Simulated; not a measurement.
# Re2Ti2, a composed functional: a self-consistent calculation at fixed positions

Program: an electronic-structure code (development build), plane waves with its own PAW datasets. The cell is strained, with displaced atoms. It was generated, and needn't be a real material.

## Input

Lengths are in Å, energies in eV and positions fractional. Keys for the starting density, mixing and convergence are left out.

```yaml
crystal:
  lattice:
    - [3.074476, -0.045452, -3.245203]
    - [-0.028046, 3.032278, 0.017406]
    - [3.226685, -0.010641, 3.397413]
  atoms:
    - { symbol: Re, position: [0.994838, 0.985977, 0.038478] }
    - { symbol: Re, position: [0.49643, 0.051214, 0.493213] }
    - { symbol: Ti, position: [0.012732, 0.523804, 0.533547] }
    - { symbol: Ti, position: [0.550276, 0.523681, 0.963679] }
kpoints:
  mp_grid: { grid: [4, 6, 4], shift: [0.5, 0.5, 0.5] }
magnetization:
  spin_polarized: false
scf:
  occupations: { method: fermi_dirac }
  lower_state_search: "off"
hamiltonian:
  pseudopotentials: { kind: paw }
  xc:
    exchange: { pbe: { weight: 1.0, kappa: 0.769, mu: 0.1151 } }
    correlation: pbe
basis:
  ecutwfc: 420
```

## Result

- Free energy: -26353.2258 eV per cell, -6588.3064 eV per atom (its zero depends on the PAW datasets)
- Energy extrapolated to zero smearing: -26353.1638 eV per cell
- Valence electrons: 54
- k-points at the start of the run: 48
- Spin: not polarised

Electrons near each atom are the smooth valence density's integral over a sphere (radii in Å: Re 1.40, Ti 1.40). The spheres may overlap, only waves up to 11 Å⁻¹ are summed, and the values aren't ionic charges.

| Atom | Electrons |
|---|---|
| Re 1 | 13.71 |
| Re 2 | 13.66 |
| Ti 3 | 11.23 |
| Ti 4 | 11.33 |

Long-wave Fourier components of the smooth valence density, as its integral over the cell times exp(-iG·r), in electrons:

| h k l | d, Å | Re | Im |
|---|---|---|---|
| 0 0 1 | 4.679 | -0.36 | 0.92 |
| 1 0 0 | 4.463 | 0.43 | 2.31 |
| 1 0 -1 | 3.318 | 3.30 | 5.42 |
| 1 0 1 | 3.148 | 2.27 | 1.64 |
| 0 1 0 | 3.032 | 1.61 | 0.30 |
| 0 1 -1 | 2.551 | 0.49 | 7.30 |
| 0 1 1 | 2.538 | -0.20 | -1.88 |
| 1 -1 0 | 2.533 | 0.34 | -4.11 |
| 1 1 0 | 2.484 | -0.25 | 1.34 |
| 0 0 2 | 2.340 | 21.6 | -2.06 |
| 1 -1 -1 | 2.251 | 21.1 | 2.08 |
| 2 0 0 | 2.232 | 20.6 | -3.47 |
| 1 1 -1 | 2.225 | 19.8 | -3.45 |
| 1 -1 1 | 2.204 | 20.8 | 0.03 |

This state isn't known to be the ground state.
